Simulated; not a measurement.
# Au6Si6K2, r2SCAN: a self-consistent calculation at fixed positions

Program: an electronic-structure code (development build), plane waves with its own PAW datasets. The cell is a known structure type with other elements put in, then strained and with its atoms displaced. It was generated, and needn't be a real material.

## Input

Lengths are in Å, energies in eV and positions fractional. Keys for the starting density, mixing and convergence are left out.

```yaml
crystal:
  lattice:
    - [4.630796, -0.010121, 0.03658]
    - [-0.016629, 7.318934, 0.01745]
    - [0.072749, 0.021122, 8.73103]
  atoms:
    - { symbol: Au, position: [0.250938, 0.250029, 0.072301] }
    - { symbol: Au, position: [0.76595, 0.747828, 0.933047] }
    - { symbol: Au, position: [0.254012, 0.545123, 0.581485] }
    - { symbol: Au, position: [0.251216, 0.965336, 0.580597] }
    - { symbol: Au, position: [0.758021, 0.46062, 0.416402] }
    - { symbol: Au, position: [0.750269, 0.040457, 0.41425] }
    - { symbol: Si, position: [0.257164, 0.245493, 0.384158] }
    - { symbol: Si, position: [0.753109, 0.750651, 0.608827] }
    - { symbol: Si, position: [0.25079, 0.538923, 0.878239] }
    - { symbol: Si, position: [0.251895, 0.947183, 0.878329] }
    - { symbol: Si, position: [0.745486, 0.448871, 0.123922] }
    - { symbol: Si, position: [0.752363, 0.044917, 0.121242] }
    - { symbol: K, position: [0.246546, 0.753514, 0.258376] }
    - { symbol: K, position: [0.748557, 0.257662, 0.739273] }
kpoints:
  mp_grid: { grid: [4, 3, 2], shift: [0.0, 0.0, 0.5] }
magnetization:
  spin_polarized: false
scf:
  occupations: { method: fermi_dirac, width: 0.0183 }
  lower_state_search: "off"
hamiltonian:
  pseudopotentials: { kind: paw }
  xc: r2scan
basis:
  ecutwfc: 500
```

## Result

- Free energy: -85899.4604 eV per cell, -6135.6757 eV per atom (its zero depends on the PAW datasets)
- Energy extrapolated to zero smearing: -85899.4523 eV per cell
- Valence electrons: 156
- k-points at the start of the run: 12
- Spin: not polarised

Electrons near each atom are the smooth valence density's integral over a sphere (radii in Å: Au 1.40, Si 1.40, K 1.40). The spheres may overlap, only waves up to 11 Å⁻¹ are summed, and the values aren't ionic charges.

| Atom | Electrons |
|---|---|
| Au 1 | 17.86 |
| Au 2 | 17.84 |
| Au 3 | 17.91 |
| Au 4 | 17.92 |
| Au 5 | 17.92 |
| Au 6 | 17.93 |
| Si 7 | 3.03 |
| Si 8 | 3.01 |
| Si 9 | 2.98 |
| Si 10 | 2.96 |
| Si 11 | 3.00 |
| Si 12 | 3.00 |
| K 13 | 7.89 |
| K 14 | 7.88 |

Long-wave Fourier components of the smooth valence density, as its integral over the cell times exp(-iG·r), in electrons:

| h k l | d, Å | Re | Im |
|---|---|---|---|
| 0 0 1 | 8.730 | -26.0 | -1.40 |
| 0 1 0 | 7.319 | -0.13 | -0.08 |
| 0 1 1 | 5.622 | -13.5 | -0.67 |
| 0 1 -1 | 5.595 | 12.7 | 0.94 |
| 1 0 0 | 4.630 | 1.69 | -0.10 |
| 0 0 2 | 4.365 | 37.2 | -0.12 |
| 1 0 1 | 4.118 | 7.98 | 0.23 |
| 1 0 -1 | 4.063 | -5.93 | 0.43 |
| 1 -1 0 | 3.921 | 3.12 | -2.34 |
| 1 1 0 | 3.905 | -3.88 | 0.67 |
| 0 1 2 | 3.757 | -9.46 | 1.04 |
| 0 1 -2 | 3.741 | 9.45 | 1.17 |
| 0 2 0 | 3.659 | 11.0 | -1.01 |
| 1 -1 1 | 3.592 | 34.1 | -1.13 |

This state isn't known to be the ground state.
